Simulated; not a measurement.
# In2HoPt2, r2SCAN: a self-consistent calculation at fixed positions

Program: an electronic-structure code (development build), plane waves with its own PAW datasets. The cell is a known structure type with other elements put in, then strained and with its atoms displaced. It was generated, and needn't be a real material.

## Input

Lengths are in Å, energies in eV and positions fractional. Keys for the starting density, mixing and convergence are left out.

```yaml
crystal:
  lattice:
    - [0.001863, 4.402887, -0.001505]
    - [4.400329, 0.001863, 0.000518]
    - [2.20048, 2.204163, -5.228884]
  atoms:
    - { symbol: In, position: [0.393183, 0.382114, 0.232618] }
    - { symbol: In, position: [0.596539, 0.639115, 0.753695] }
    - { symbol: Ho, position: [0.002928, 0.968314, 0.015681] }
    - { symbol: Pt, position: [0.772026, 0.196709, 0.507696] }
    - { symbol: Pt, position: [0.266624, 0.767926, 0.48465] }
kpoints:
  mp_grid: { grid: [5, 5, 4], shift: [0.0, 0.5, 0.0] }
magnetization:
  spin_polarized: false
scf:
  occupations: { method: gaussian, width: 0.0725 }
  lower_state_search: standard
hamiltonian:
  pseudopotentials: { kind: paw }
  xc: r2scan
basis:
  ecutwfc: 500
```

## Result

- Free energy: -47626.8798 eV per cell, -9525.3760 eV per atom (its zero depends on the PAW datasets)
- Energy extrapolated to zero smearing: -47626.8373 eV per cell
- Valence electrons: 83
- k-points at the start of the run: 51
- Spin: not polarised

Electrons near each atom are the smooth valence density's integral over a sphere (radii in Å: In 1.40, Ho 1.40, Pt 1.40). The spheres may overlap, only waves up to 11 Å⁻¹ are summed, and the values aren't ionic charges.

| Atom | Electrons |
|---|---|
| In 1 | 11.96 |
| In 2 | 12.08 |
| Ho 3 | 18.82 |
| Pt 4 | 17.22 |
| Pt 5 | 17.19 |

Long-wave Fourier components of the smooth valence density, as its integral over the cell times exp(-iG·r), in electrons:

| h k l | d, Å | Re | Im |
|---|---|---|---|
| 0 0 1 | 5.228 | -11.3 | -2.41 |
| 1 0 1 | 4.059 | 1.30 | -2.55 |
| 1 0 0 | 4.057 | 1.33 | -0.84 |
| 0 1 0 | 4.056 | 8.71 | 4.72 |
| 0 1 1 | 4.056 | -2.56 | 1.41 |
| 1 1 1 | 3.114 | 7.02 | 0.96 |
| 1 -1 0 | 3.111 | 7.51 | 3.62 |
| 1 0 2 | 2.734 | 25.4 | -1.78 |
| 0 1 -1 | 2.733 | 15.5 | 2.20 |
| 1 0 -1 | 2.732 | 21.2 | 0.77 |
| 0 1 2 | 2.732 | 22.3 | 0.43 |
| 1 1 2 | 2.676 | 31.9 | 0.54 |
| 1 1 0 | 2.675 | 32.9 | 1.99 |
| 1 -1 1 | 2.674 | 28.5 | -7.92 |

This state isn't known to be the ground state.
